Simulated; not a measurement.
# Cu2Cr4Se8, a composed functional: a self-consistent calculation at fixed positions

Program: an electronic-structure code (development build), plane waves with its own PAW datasets. The cell is strained, with displaced atoms. It was generated, and needn't be a real material.

## Input

Lengths are in Å, energies in eV and positions fractional. Keys for the starting density, mixing and convergence are left out.

```yaml
crystal:
  lattice:
    - [-0.015757, 5.335051, 5.158404]
    - [5.317507, 0.047604, 5.095043]
    - [5.458976, 5.413158, -0.093864]
  atoms:
    - { symbol: Cu, position: [0.124587, 0.137047, 0.10851] }
    - { symbol: Cu, position: [0.895412, 0.859198, 0.880591] }
    - { symbol: Cr, position: [0.484016, 0.503373, 0.51188] }
    - { symbol: Cr, position: [0.000642, 0.515101, 0.471574] }
    - { symbol: Cr, position: [0.488176, 0.494194, 0.016978] }
    - { symbol: Cr, position: [0.509372, 0.989922, 0.471628] }
    - { symbol: Se, position: [0.26984, 0.253752, 0.264342] }
    - { symbol: Se, position: [0.278979, 0.74361, 0.740515] }
    - { symbol: Se, position: [0.241333, 0.259346, 0.719383] }
    - { symbol: Se, position: [0.71875, 0.291422, 0.749225] }
    - { symbol: Se, position: [0.722052, 0.257199, 0.272138] }
    - { symbol: Se, position: [0.740823, 0.751147, 0.748815] }
    - { symbol: Se, position: [0.252055, 0.719077, 0.251229] }
    - { symbol: Se, position: [0.754325, 0.763678, 0.260676] }
kpoints:
  mp_grid: { grid: [3, 3, 3], shift: [0.5, 0.5, 0.5] }
magnetization:
  spin_polarized: false
scf:
  occupations: { method: fermi_dirac }
  lower_state_search: "off"
hamiltonian:
  pseudopotentials: { kind: paw }
  xc: { exchange: pbe, correlation: lda }
total_charge: -1
basis:
  ecutwfc: 420
```

## Result

- Free energy: -70978.1811 eV per cell, -5069.8701 eV per atom (its zero depends on the PAW datasets)
- Energy extrapolated to zero smearing: -70977.7552 eV per cell
- Valence electrons: 223
- k-points at the start of the run: 14
- Spin: not polarised

Electrons near each atom are the smooth valence density's integral over a sphere (radii in Å: Cu 1.40, Cr 1.40, Se 1.40). The spheres may overlap, only waves up to 11 Å⁻¹ are summed, and the values aren't ionic charges.

| Atom | Electrons |
|---|---|
| Cu 1 | 18.46 |
| Cu 2 | 18.59 |
| Cr 3 | 13.23 |
| Cr 4 | 13.35 |
| Cr 5 | 13.39 |
| Cr 6 | 13.43 |
| Se 7 | 15.25 |
| Se 8 | 15.20 |
| Se 9 | 15.10 |
| Se 10 | 15.12 |
| Se 11 | 15.13 |
| Se 12 | 15.05 |
| Se 13 | 15.20 |
| Se 14 | 15.22 |

Long-wave Fourier components of the smooth valence density, as its integral over the cell times exp(-iG·r), in electrons:

| h k l | d, Å | Re | Im |
|---|---|---|---|
| 0 0 1 | 6.244 | -6.23 | -3.93 |
| 1 0 0 | 6.126 | -7.94 | -3.28 |
| 1 1 1 | 6.097 | 14.9 | 3.37 |
| 0 1 0 | 6.028 | -9.76 | 2.22 |
| 0 1 1 | 5.393 | -0.95 | -0.68 |
| 1 0 1 | 5.349 | 4.74 | 0.37 |
| 1 1 0 | 5.172 | -1.06 | 7.87 |
| 1 1 2 | 3.843 | -32.3 | -9.89 |
| 1 0 -1 | 3.789 | 32.3 | -0.87 |
| 1 -1 0 | 3.755 | 33.2 | -1.54 |
| 0 1 -1 | 3.728 | 31.9 | 2.34 |
| 2 1 1 | 3.708 | -31.8 | -5.93 |
| 1 2 1 | 3.679 | -33.0 | 3.13 |
| 0 1 2 | 3.287 | -33.7 | 2.09 |

This state isn't known to be the ground state.
